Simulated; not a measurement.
# Au4Fe4Se8, a composed functional: a self-consistent calculation at fixed positions

Program: an electronic-structure code (development build), plane waves with its own PAW datasets. The cell is a known structure type with other elements put in, at an estimated volume. It was generated, and needn't be a real material.

## Input

Lengths are in Å, energies in eV and positions fractional. Keys for the starting density, mixing and convergence are left out.

```yaml
crystal:
  lattice:
    - [5.656389, 0.0, 0.0]
    - [0.0, 5.656389, 0.0]
    - [0.0, 0.0, 11.301526]
  atoms:
    - { symbol: Au, position: [0.0, 0.0, 0.0] }
    - { symbol: Au, position: [0.0, 0.0, 0.5] }
    - { symbol: Au, position: [0.0, 0.0, 0.25] }
    - { symbol: Au, position: [0.0, 0.0, 0.75] }
    - { symbol: Fe, position: [0.0, 0.5, 0.0001] }
    - { symbol: Fe, position: [0.5, 0.0, 0.9999] }
    - { symbol: Fe, position: [0.0, 0.5, 0.4999] }
    - { symbol: Fe, position: [0.5, 0.0, 0.5001] }
    - { symbol: Se, position: [0.2487, 0.2597, 0.1254] }
    - { symbol: Se, position: [0.2597, 0.7513, 0.8746] }
    - { symbol: Se, position: [0.7513, 0.7403, 0.1254] }
    - { symbol: Se, position: [0.7403, 0.2487, 0.8746] }
    - { symbol: Se, position: [0.2487, 0.7403, 0.3746] }
    - { symbol: Se, position: [0.2597, 0.2487, 0.6254] }
    - { symbol: Se, position: [0.7513, 0.2597, 0.3746] }
    - { symbol: Se, position: [0.7403, 0.7513, 0.6254] }
kpoints:
  mp_grid: { grid: [3, 3, 2], shift: [0.5, 0.5, 0.5] }
magnetization:
  spin_polarized: false
scf:
  occupations: { method: cold, width: 0.1533 }
  lower_state_search: "off"
hamiltonian:
  pseudopotentials: { kind: paw }
  xc: { exchange: r2scan, correlation: pbesol }
basis:
  ecutwfc: 500
```

## Result

- Free energy: -114534.5375 eV per cell, -7158.4086 eV per atom (its zero depends on the PAW datasets)
- Energy extrapolated to zero smearing: -114534.5363 eV per cell
- Valence electrons: 268
- k-points at the start of the run: 3
- Spin: not polarised

Electrons near each atom are the smooth valence density's integral over a sphere (radii in Å: Au 1.40, Fe 1.40, Se 1.40). The spheres may overlap, only waves up to 11 Å⁻¹ are summed, and the values aren't ionic charges.

| Atom | Electrons |
|---|---|
| Au 1 | 18.19 |
| Au 2 | 18.19 |
| Au 3 | 18.10 |
| Au 4 | 18.10 |
| Fe 5 | 15.55 |
| Fe 6 | 15.55 |
| Fe 7 | 15.55 |
| Fe 8 | 15.55 |
| Se 9 | 15.16 |
| Se 10 | 15.16 |
| Se 11 | 15.16 |
| Se 12 | 15.16 |
| Se 13 | 15.16 |
| Se 14 | 15.16 |
| Se 15 | 15.16 |
| Se 16 | 15.16 |

Long-wave Fourier components of the smooth valence density, as its integral over the cell times exp(-iG·r), in electrons:

| h k l | d, Å | Re | Im |
|---|---|---|---|
| 0 1 0 | 5.656 | 62.3 | 0.00 |
| 1 0 0 | 5.656 | 62.3 | 0.00 |
| 0 0 2 | 5.651 | 56.7 | 0.00 |
| 0 1 1 | 5.058 | 0.00 | 2.74 |
| 0 1 -1 | 5.058 | 0.00 | -2.74 |
| 1 0 1 | 5.058 | 0.00 | -2.74 |
| 1 0 -1 | 5.058 | 0.00 | 2.74 |
| 1 1 0 | 4.000 | 4.88 | 0.00 |
| 1 -1 0 | 4.000 | 4.88 | 0.00 |
| 0 1 2 | 3.998 | -0.11 | 0.00 |
| 0 1 -2 | 3.998 | -0.11 | 0.00 |
| 1 0 2 | 3.998 | -0.11 | 0.00 |
| 1 0 -2 | 3.998 | -0.11 | 0.00 |
| 1 1 2 | 3.265 | -47.8 | 91.2 |

This state isn't known to be the ground state.
